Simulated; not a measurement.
# Pd2Dy, r2SCAN: a self-consistent calculation at fixed positions

Program: an electronic-structure code (development build), plane waves with its own PAW datasets. The cell is a known structure type with other elements put in, at an estimated volume. It was generated, and needn't be a real material.

## Input

Lengths are in Å, energies in eV and positions fractional. Keys for the starting density, mixing and convergence are left out.

```yaml
crystal:
  lattice:
    - [4.59409, 0.0, 0.0]
    - [-2.297045, 3.978601, 0.0]
    - [0.0, 0.0, 3.004125]
  atoms:
    - { symbol: Pd, position: [0.3333, 0.6667, 0.5] }
    - { symbol: Pd, position: [0.6666, 0.3333, 0.5] }
    - { symbol: Dy, position: [0.0, 0.0, 0.0] }
kpoints:
  mp_grid: { grid: [5, 5, 6], shift: [0.0, 0.0, 0.5] }
magnetization:
  spin_polarized: false
scf:
  occupations: { method: gaussian, width: 0.1128 }
  lower_state_search: standard
hamiltonian:
  pseudopotentials: { kind: paw }
  xc: r2scan
basis:
  ecutwfc: 500
```

## Result

- Free energy: -24586.6799 eV per cell, -8195.5600 eV per atom (its zero depends on the PAW datasets)
- Energy extrapolated to zero smearing: -24586.6343 eV per cell
- Valence electrons: 56
- k-points at the start of the run: 27
- Spin: not polarised

Electrons near each atom are the smooth valence density's integral over a sphere (radii in Å: Pd 1.40, Dy 1.40). The spheres may overlap, only waves up to 11 Å⁻¹ are summed, and the values aren't ionic charges.

| Atom | Electrons |
|---|---|
| Pd 1 | 17.43 |
| Pd 2 | 17.43 |
| Dy 3 | 17.93 |

Long-wave Fourier components of the smooth valence density, as its integral over the cell times exp(-iG·r), in electrons:

| h k l | d, Å | Re | Im |
|---|---|---|---|
| 0 1 0 | 3.979 | 0.94 | 0.00 |
| 1 0 0 | 3.979 | 0.93 | 0.00 |
| 1 -1 0 | 3.979 | 0.93 | 0.00 |
| 0 0 1 | 3.004 | -10.7 | 0.00 |
| 0 1 1 | 2.397 | 19.9 | 0.00 |
| 0 1 -1 | 2.397 | 19.9 | 0.00 |
| 1 0 1 | 2.397 | 19.9 | 0.00 |
| 1 0 -1 | 2.397 | 19.9 | 0.00 |
| 1 -1 1 | 2.397 | 19.9 | 0.00 |
| 1 -1 -1 | 2.397 | 19.9 | 0.00 |
| 1 1 0 | 2.297 | 28.0 | 0.01 |
| 1 -2 0 | 2.297 | 28.0 | 0.01 |
| 2 -1 0 | 2.297 | 28.0 | 0.01 |
| 0 2 0 | 1.989 | 1.21 | 0.00 |

This state isn't known to be the ground state.
